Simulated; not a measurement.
# CsI3Sn, r2SCAN: a self-consistent calculation at fixed positions

Program: an electronic-structure code (development build), plane waves with its own PAW datasets. The cell is a slab in vacuum. It was generated, and needn't be a real material.

## Input

Lengths are in Å, energies in eV and positions fractional. Keys for the starting density, mixing and convergence are left out.

```yaml
crystal:
  lattice:
    - [6.143139, 0.0, 0.0]
    - [0.151728, -8.834946, 0.0]
    - [0.0, 0.0, 14.12162]
  atoms:
    - { symbol: Cs, position: [0.078017, 0.359072, 0.232097] }
    - { symbol: I, position: [0.967384, 0.872285, 0.255838] }
    - { symbol: I, position: [0.471413, 0.620066, 0.101037] }
    - { symbol: I, position: [0.481207, 0.140698, 0.057629] }
    - { symbol: Sn, position: [0.492098, 0.896868, 0.237295] }
kpoints:
  mp_grid: { grid: [3, 2, 1], shift: [0.0, 0.5, 0.0] }
magnetization:
  spin_polarized: false
scf:
  occupations: { method: fermi_dirac }
  lower_state_search: "off"
hamiltonian:
  pseudopotentials: { kind: paw }
  xc: r2scan
basis:
  ecutwfc: 500
```

## Result

- Free energy: -34312.5219 eV per cell, -6862.5044 eV per atom (its zero depends on the PAW datasets)
- Energy extrapolated to zero smearing: -34312.5219 eV per cell
- Valence electrons: 74
- k-points at the start of the run: 3
- Spin: not polarised

Electrons near each atom are the smooth valence density's integral over a sphere (radii in Å: Cs 1.40, I 1.40, Sn 1.40). The spheres may overlap, only waves up to 11 Å⁻¹ are summed, and the values aren't ionic charges.

| Atom | Electrons |
|---|---|
| Cs 1 | 6.66 |
| I 2 | 15.09 |
| I 3 | 15.05 |
| I 4 | 15.03 |
| Sn 5 | 11.93 |

Long-wave Fourier components of the smooth valence density, as its integral over the cell times exp(-iG·r), in electrons:

| h k l | d, Å | Re | Im |
|---|---|---|---|
| 0 0 1 | 14.122 | 30.6 | -54.0 |
| 0 1 0 | 8.835 | 15.1 | 12.0 |
| 0 1 1 | 7.490 | 15.2 | -16.1 |
| 0 1 -1 | 7.490 | -15.2 | 9.78 |
| 0 0 2 | 7.061 | -18.1 | -27.4 |
| 1 0 0 | 6.142 | -20.8 | -5.04 |
| 1 0 1 | 5.633 | -28.4 | 1.20 |
| 1 0 -1 | 5.633 | -23.1 | -9.56 |
| 0 1 2 | 5.516 | -10.2 | -13.6 |
| 0 1 -2 | 5.516 | -12.5 | -22.1 |
| 1 1 0 | 5.084 | -4.64 | 4.61 |
| 1 -1 0 | 5.003 | 2.13 | 3.38 |
| 1 1 1 | 4.784 | 0.03 | 4.33 |
| 1 1 -1 | 4.784 | -2.98 | -1.03 |

This state isn't known to be the ground state.
